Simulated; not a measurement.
# O4Bi4, PBE: a self-consistent calculation at fixed positions

Program: an electronic-structure code (development build), plane waves with its own PAW datasets. The cell is a crystal's, with a point defect. It was generated, and needn't be a real material.

## Input

Lengths are in Å, energies in eV and positions fractional. Keys for the starting density, mixing and convergence are left out.

```yaml
crystal:
  lattice:
    - [5.978361, 0.087396, -0.039858]
    - [0.070839, 4.818647, -0.058494]
    - [-0.037138, -0.06724, 5.677578]
  atoms:
    - { symbol: O, position: [0.992723, 0.239353, 0.204041] }
    - { symbol: Bi, position: [0.545695, 0.765048, 0.242478] }
    - { symbol: Bi, position: [0.48161, 0.253265, 0.745374] }
    - { symbol: Bi, position: [0.013568, 0.72748, 0.725107] }
    - { symbol: Bi, position: [0.06305, 0.283669, 0.892504] }
    - { symbol: O, position: [0.407454, 0.739084, 0.850136] }
    - { symbol: O, position: [0.570525, 0.260913, 0.147672] }
    - { symbol: O, position: [0.917462, 0.733085, 0.120709] }
kpoints:
  mp_grid: { grid: [3, 4, 3], shift: [0.0, 0.0, 0.5] }
magnetization:
  spin_polarized: false
scf:
  occupations: { method: fermi_dirac, width: 0.0802 }
  lower_state_search: "off"
hamiltonian:
  pseudopotentials: { kind: paw }
  xc: pbe
basis:
  ecutwfc: 420
```

## Result

- Free energy: -51843.8715 eV per cell, -6480.4839 eV per atom (its zero depends on the PAW datasets)
- Energy extrapolated to zero smearing: -51843.8313 eV per cell
- Valence electrons: 84
- k-points at the start of the run: 19
- Spin: not polarised

Electrons near each atom are the smooth valence density's integral over a sphere (radii in Å: O 0.95, Bi 1.40). The spheres may overlap, only waves up to 11 Å⁻¹ are summed, and the values aren't ionic charges.

| Atom | Electrons |
|---|---|
| O 1 | 5.61 |
| Bi 2 | 12.54 |
| Bi 3 | 12.79 |
| Bi 4 | 13.05 |
| Bi 5 | 13.62 |
| O 6 | 5.53 |
| O 7 | 5.48 |
| O 8 | 5.47 |

Long-wave Fourier components of the smooth valence density, as its integral over the cell times exp(-iG·r), in electrons:

| h k l | d, Å | Re | Im |
|---|---|---|---|
| 1 0 0 | 5.976 | 0.56 | -1.34 |
| 0 0 1 | 5.676 | 20.1 | 10.3 |
| 0 1 0 | 4.816 | -4.05 | -0.17 |
| 1 0 -1 | 4.142 | -8.53 | -9.00 |
| 1 0 1 | 4.090 | 18.4 | 6.50 |
| 1 1 0 | 3.804 | -7.46 | 1.86 |
| 0 1 -1 | 3.716 | -8.01 | -2.25 |
| 1 -1 0 | 3.698 | 0.58 | 0.06 |
| 0 1 1 | 3.630 | 3.87 | -9.35 |
| 1 1 -1 | 3.200 | 13.0 | -6.16 |
| 1 1 1 | 3.122 | -17.7 | -4.85 |
| 1 -1 1 | 3.113 | 14.2 | 3.01 |
| 1 -1 -1 | 3.084 | -13.0 | 9.18 |
| 2 0 0 | 2.988 | 38.6 | -4.44 |

This state isn't known to be the ground state.
